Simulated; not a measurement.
# AsISr2, r2SCAN with spin-orbit coupling: a self-consistent calculation at fixed positions

Program: an electronic-structure code (development build), plane waves with its own PAW datasets. The cell is a known structure type with other elements put in, at an estimated volume. It was generated, and needn't be a real material.

## Input

Lengths are in Å, energies in eV and positions fractional. Keys for the starting density, mixing and convergence are left out.

```yaml
crystal:
  lattice:
    - [2.256737, 3.90878, 0.0]
    - [-2.256737, 3.90878, 0.0]
    - [-2.256737, 1.302923, 7.626817]
  atoms:
    - { symbol: As, position: [0.5, 0.0, 0.5] }
    - { symbol: I, position: [0.0, 0.0, 0.0] }
    - { symbol: Sr, position: [0.2313, 0.5374, 0.6939] }
    - { symbol: Sr, position: [0.7687, 0.4626, 0.3061] }
kpoints:
  mp_grid: { grid: [5, 5, 3], shift: [0.0, 0.0, 0.5] }
magnetization:
  noncollinear: true
  spin_orbit: true
scf:
  occupations: { method: cold, width: 0.0584 }
hamiltonian:
  pseudopotentials: { kind: paw_fr }
  xc: r2scan
basis:
  ecutwfc: 500
```

## Result

- Free energy: -19485.8194 eV per cell, -4871.4548 eV per atom (its zero depends on the PAW datasets)
- Energy extrapolated to zero smearing: -19485.8194 eV per cell
- Valence electrons: 52
- k-points at the start of the run: 24
- Spin: spinor wavefunctions, with every site's spin moment under 0.01 μB

Electrons near each atom are the smooth valence density's integral over a sphere (radii in Å: As 1.40, I 1.40, Sr 1.40). The spheres may overlap, only waves up to 11 Å⁻¹ are summed, and the values aren't ionic charges.

| Atom | Electrons |
|---|---|
| As 1 | 14.28 |
| I 2 | 15.17 |
| Sr 3 | 8.06 |
| Sr 4 | 8.06 |

Long-wave Fourier components of the smooth valence density, as its integral over the cell times exp(-iG·r), in electrons:

| h k l | d, Å | Re | Im |
|---|---|---|---|
| 0 0 1 | 7.627 | -4.65 | 0.00 |
| 1 1 0 | 3.853 | 1.74 | 0.00 |
| 0 1 1 | 3.853 | 1.74 | 0.00 |
| 1 0 0 | 3.853 | 1.74 | 0.00 |
| 0 0 2 | 3.813 | 14.9 | 0.00 |
| 0 1 0 | 3.699 | 12.3 | 0.00 |
| 1 1 1 | 3.699 | 12.3 | 0.00 |
| 1 0 -1 | 3.699 | 12.3 | 0.00 |
| 1 1 -1 | 3.227 | 30.4 | 0.00 |
| 0 1 2 | 3.227 | 30.4 | 0.00 |
| 1 0 1 | 3.227 | 30.4 | 0.00 |
| 0 1 -1 | 2.972 | 5.10 | 0.00 |
| 1 0 -2 | 2.972 | 5.10 | 0.00 |
| 1 1 2 | 2.972 | 5.10 | 0.00 |

This state isn't known to be the ground state.
